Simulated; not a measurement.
# S4Tl2In2, PBE: a self-consistent calculation at fixed positions

Program: an electronic-structure code (development build), plane waves with its own PAW datasets. The cell is strained, with displaced atoms. It was generated, and needn't be a real material.

## Input

Lengths are in Å, energies in eV and positions fractional. Keys for the starting density, mixing and convergence are left out.

```yaml
crystal:
  lattice:
    - [3.858093, -0.006002, 0.005251]
    - [-1.934245, 3.318169, -0.011118]
    - [0.020399, -0.038098, 14.957182]
  atoms:
    - { symbol: S, position: [0.324672, 0.653528, 0.593083] }
    - { symbol: S, position: [0.658538, 0.325625, 0.098329] }
    - { symbol: S, position: [0.343384, 0.671802, 0.906067] }
    - { symbol: S, position: [0.660761, 0.333465, 0.405046] }
    - { symbol: Tl, position: [0.323548, 0.644561, 0.250626] }
    - { symbol: Tl, position: [0.681769, 0.336637, 0.751096] }
    - { symbol: In, position: [0.000701, 0.9945, 0.995527] }
    - { symbol: In, position: [0.989843, 0.994653, 0.498994] }
kpoints:
  mp_grid: { grid: [5, 5, 2], shift: [0.0, 0.0, 0.0] }
magnetization:
  spin_polarized: false
scf:
  occupations: { method: fermi_dirac }
  lower_state_search: "off"
hamiltonian:
  pseudopotentials: { kind: paw }
  xc: pbe
basis:
  ecutwfc: 420
```

## Result

- Free energy: -37696.3020 eV per cell, -4712.0377 eV per atom (its zero depends on the PAW datasets)
- Energy extrapolated to zero smearing: -37696.3010 eV per cell
- Valence electrons: 76
- k-points at the start of the run: 26
- Spin: not polarised

Electrons near each atom are the smooth valence density's integral over a sphere (radii in Å: S 1.32, Tl 1.40, In 1.40). The spheres may overlap, only waves up to 11 Å⁻¹ are summed, and the values aren't ionic charges.

| Atom | Electrons |
|---|---|
| S 1 | 5.32 |
| S 2 | 5.27 |
| S 3 | 5.35 |
| S 4 | 5.32 |
| Tl 5 | 11.16 |
| Tl 6 | 11.15 |
| In 7 | 11.40 |
| In 8 | 11.42 |

Long-wave Fourier components of the smooth valence density, as the integral over the cell of the density times exp(-iG·r), in electrons:

| h k l | d, Å | Re | Im |
|---|---|---|---|
| 0 0 1 | 14.957 | -0.06 | 0.07 |
| 0 0 2 | 7.479 | 8.09 | 0.95 |
| 0 0 3 | 4.986 | -0.47 | 0.76 |
| 0 0 4 | 3.739 | 23.9 | 0.99 |
| 1 -1 0 | 3.339 | 2.66 | 0.54 |
| 1 0 0 | 3.330 | 3.14 | 0.46 |
| 0 1 0 | 3.315 | 1.35 | -0.10 |
| 1 -1 1 | 3.262 | 6.92 | -1.28 |
| 1 -1 -1 | 3.256 | -7.05 | 0.19 |
| 1 0 -1 | 3.251 | 7.44 | -0.93 |
| 1 0 1 | 3.250 | -7.97 | 0.19 |
| 0 1 -1 | 3.240 | -6.04 | -0.74 |
| 0 1 1 | 3.233 | 6.78 | 0.86 |
| 1 -1 2 | 3.055 | 20.4 | 0.11 |

This state isn't known to be the ground state.
